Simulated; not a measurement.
# SrV2As2, ωPBEh: a self-consistent calculation at fixed positions

Program: an electronic-structure code (development build), plane waves with its own PAW datasets. The cell is a known structure type with other elements put in, then strained and with its atoms displaced. It was generated, and needn't be a real material.

## Input

Lengths are in Å, energies in eV and positions fractional. Keys for the starting density, mixing and convergence are left out.

```yaml
crystal:
  lattice:
    - [0.005962, 3.985608, -0.006294]
    - [3.994745, 0.005962, -0.006037]
    - [2.009864, 2.0057, -6.290721]
  atoms:
    - { symbol: Sr, position: [0.024942, 0.023486, 0.991804] }
    - { symbol: V, position: [0.220965, 0.764448, 0.502203], spin: 2.0 }
    - { symbol: V, position: [0.75545, 0.252968, 0.497892], spin: 2.0 }
    - { symbol: As, position: [0.353539, 0.364333, 0.280482] }
    - { symbol: As, position: [0.656083, 0.679588, 0.710927] }
kpoints:
  mp_grid: { grid: [5, 5, 3], shift: [0, 0, 0] }
magnetization:
  spin_polarized: true
scf:
  occupations: { method: fermi_dirac }
hamiltonian:
  pseudopotentials: { kind: paw }
  xc: wpbeh
basis:
  ecutwfc: 420
```

## Result

- Free energy: -19087.2046 eV per cell, -3817.4409 eV per atom (its zero depends on the PAW datasets)
- Energy extrapolated to zero smearing: -19087.1749 eV per cell
- Valence electrons: 66
- k-points at the start of the run: 38
- Spin: collinear
- Total spin moment of the cell: about 0.0 μB

Electrons near each atom are the smooth valence density's integral over a sphere (radii in Å: Sr 1.40, V 1.40, As 1.40). The spheres may overlap, only waves up to 11 Å⁻¹ are summed, and the values aren't ionic charges. The spin moments are the program's own, from other spheres that don't overlap.

| Atom | Electrons | Spin moment, μB |
|---|---|---|
| Sr 1 | 8.01 | 0.00 |
| V 2 | 12.51 | -1.48 |
| V 3 | 12.50 | 1.49 |
| As 4 | 14.50 | 0.00 |
| As 5 | 14.61 | 0.00 |

Long-wave Fourier components of the smooth valence density, as its integral over the cell times exp(-iG·r), in electrons:

| h k l | d, Å | Re | Im |
|---|---|---|---|
| 0 0 1 | 6.285 | -21.1 | 0.26 |
| 0 1 1 | 3.810 | -11.2 | 1.28 |
| 0 1 0 | 3.804 | -6.07 | 0.84 |
| 1 0 1 | 3.803 | -11.5 | -0.71 |
| 1 0 0 | 3.796 | -5.54 | -0.37 |
| 0 0 2 | 3.142 | 3.08 | -0.54 |
| 0 1 2 | 2.896 | 22.1 | -1.67 |
| 1 0 2 | 2.892 | 22.9 | 0.26 |
| 0 1 -1 | 2.887 | 22.0 | -3.87 |
| 1 0 -1 | 2.883 | 20.3 | -2.10 |
| 1 1 1 | 2.826 | 7.31 | -4.11 |
| 1 -1 0 | 2.817 | 7.98 | 0.02 |
| 1 1 2 | 2.581 | 17.3 | -0.32 |
| 1 1 0 | 2.573 | 11.8 | 0.27 |

This state isn't known to be the ground state.
